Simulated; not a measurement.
# PMn3Ge, PBE: a self-consistent calculation at fixed positions

Program: an electronic-structure code (development build), plane waves with its own PAW datasets. The cell is a known structure type with other elements put in, at an estimated volume. It was generated, and needn't be a real material.

## Input

Lengths are in Å, energies in eV and positions fractional. Keys for the starting density, mixing and convergence are left out.

```yaml
crystal:
  lattice:
    - [4.131424, 0.0, 0.0]
    - [0.0, 4.131424, 0.0]
    - [0.0, 0.0, 4.131424]
  atoms:
    - { symbol: P, position: [0.0, 0.0, 0.0] }
    - { symbol: Mn, position: [0.0, 0.5, 0.5] }
    - { symbol: Mn, position: [0.5, 0.0, 0.5] }
    - { symbol: Mn, position: [0.5, 0.5, 0.0] }
    - { symbol: Ge, position: [0.5, 0.5, 0.5] }
kpoints:
  mp_grid: { grid: [4, 4, 4], shift: [0.0, 0.0, 0.0] }
magnetization:
  spin_polarized: false
scf:
  occupations: { method: fermi_dirac }
  lower_state_search: "off"
hamiltonian:
  pseudopotentials: { kind: paw }
  xc: pbe
basis:
  ecutwfc: 420
```

## Result

- Free energy: -16739.4218 eV per cell, -3347.8844 eV per atom (its zero depends on the PAW datasets)
- Energy extrapolated to zero smearing: -16739.2364 eV per cell
- Valence electrons: 64
- k-points at the start of the run: 10
- Spin: not polarised

Electrons near each atom are the smooth valence density's integral over a sphere (radii in Å: P 1.39, Mn 1.40, Ge 1.40). The spheres may overlap, only waves up to 11 Å⁻¹ are summed, and the values aren't ionic charges.

| Atom | Electrons |
|---|---|
| P 1 | 4.11 |
| Mn 2 | 15.00 |
| Mn 3 | 15.00 |
| Mn 4 | 15.00 |
| Ge 5 | 15.28 |

Long-wave Fourier components of the smooth valence density, as its integral over the cell times exp(-iG·r), in electrons:

| h k l | d, Å | Re | Im |
|---|---|---|---|
| 0 0 1 | 4.131 | -20.7 | 0.00 |
| 0 1 0 | 4.131 | -20.7 | 0.00 |
| 1 0 0 | 4.131 | -20.7 | 0.00 |
| 0 1 1 | 2.921 | 0.95 | 0.00 |
| 0 1 -1 | 2.921 | 0.95 | 0.00 |
| 1 0 1 | 2.921 | 0.95 | 0.00 |
| 1 0 -1 | 2.921 | 0.95 | 0.00 |
| 1 1 0 | 2.921 | 0.95 | 0.00 |
| 1 -1 0 | 2.921 | 0.95 | 0.00 |
| 1 1 1 | 2.385 | 18.9 | 0.00 |
| 1 1 -1 | 2.385 | 18.9 | 0.00 |
| 1 -1 1 | 2.385 | 18.9 | 0.00 |
| 1 -1 -1 | 2.385 | 18.9 | 0.00 |
| 0 0 2 | 2.066 | 31.1 | 0.00 |

This state isn't known to be the ground state.
